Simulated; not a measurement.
# NaZn4As3, r2SCAN: a self-consistent calculation at fixed positions

Program: an electronic-structure code (development build), plane waves with its own PAW datasets. The cell is disordered. It was generated, and needn't be a real material.

## Input

Lengths are in Å, energies in eV and positions fractional. Keys for the starting density, mixing and convergence are left out.

```yaml
crystal:
  lattice:
    - [5.130242, -0.034074, -1.009515]
    - [0.635148, 5.483249, -1.385548]
    - [-0.164766, 0.012642, 6.641251]
  atoms:
    - { symbol: Na, position: [0.739429, 0.877887, 0.837481] }
    - { symbol: Zn, position: [0.49192, 0.413085, 0.965303] }
    - { symbol: Zn, position: [0.2129, 0.677437, 0.607514] }
    - { symbol: Zn, position: [0.713658, 0.699695, 0.352357] }
    - { symbol: Zn, position: [0.023179, 0.299975, 0.152533] }
    - { symbol: As, position: [0.508081, 0.18753, 0.401733] }
    - { symbol: As, position: [0.173499, 0.765438, 0.205785] }
    - { symbol: As, position: [0.995938, 0.319883, 0.720934] }
kpoints:
  mp_grid: { grid: [4, 4, 3], shift: [0.0, 0.0, 0.0] }
magnetization:
  spin_polarized: false
scf:
  occupations: { method: tetrahedron }
  lower_state_search: "off"
hamiltonian:
  pseudopotentials: { kind: paw }
  xc: r2scan
basis:
  ecutwfc: 500
```

## Result

- Free energy: -29382.3730 eV per cell, -3672.7966 eV per atom (its zero depends on the PAW datasets)
- Valence electrons: 102
- k-points at the start of the run: 26
- Spin: not polarised

Electrons near each atom are the smooth valence density's integral over a sphere (radii in Å: Na 1.40, Zn 1.40, As 1.40). The spheres may overlap, only waves up to 11 Å⁻¹ are summed, and the values aren't ionic charges.

| Atom | Electrons |
|---|---|
| Na 1 | 8.25 |
| Zn 2 | 10.94 |
| Zn 3 | 10.94 |
| Zn 4 | 10.99 |
| Zn 5 | 10.97 |
| As 6 | 13.69 |
| As 7 | 13.79 |
| As 8 | 13.70 |

Long-wave Fourier components of the smooth valence density, as its integral over the cell times exp(-iG·r), in electrons:

| h k l | d, Å | Re | Im |
|---|---|---|---|
| 0 0 1 | 6.327 | -3.66 | -9.02 |
| 0 1 0 | 5.490 | -13.8 | -1.45 |
| 1 0 0 | 5.077 | 5.40 | -4.63 |
| 0 1 -1 | 4.686 | -11.8 | -1.86 |
| 1 0 -1 | 4.383 | 8.54 | -5.44 |
| 1 1 0 | 3.934 | -0.27 | 7.53 |
| 1 1 -1 | 3.915 | 7.61 | -3.66 |
| 0 1 1 | 3.758 | 2.11 | -9.20 |
| 1 0 1 | 3.639 | 0.44 | 6.58 |
| 1 -1 0 | 3.550 | -7.76 | 5.02 |
| 0 0 2 | 3.163 | -13.8 | 1.96 |
| 1 -1 1 | 3.109 | -5.84 | 7.59 |
| 1 -1 -1 | 3.083 | 30.1 | 6.07 |
| 0 1 -2 | 3.045 | -4.08 | -16.5 |

This state isn't known to be the ground state.
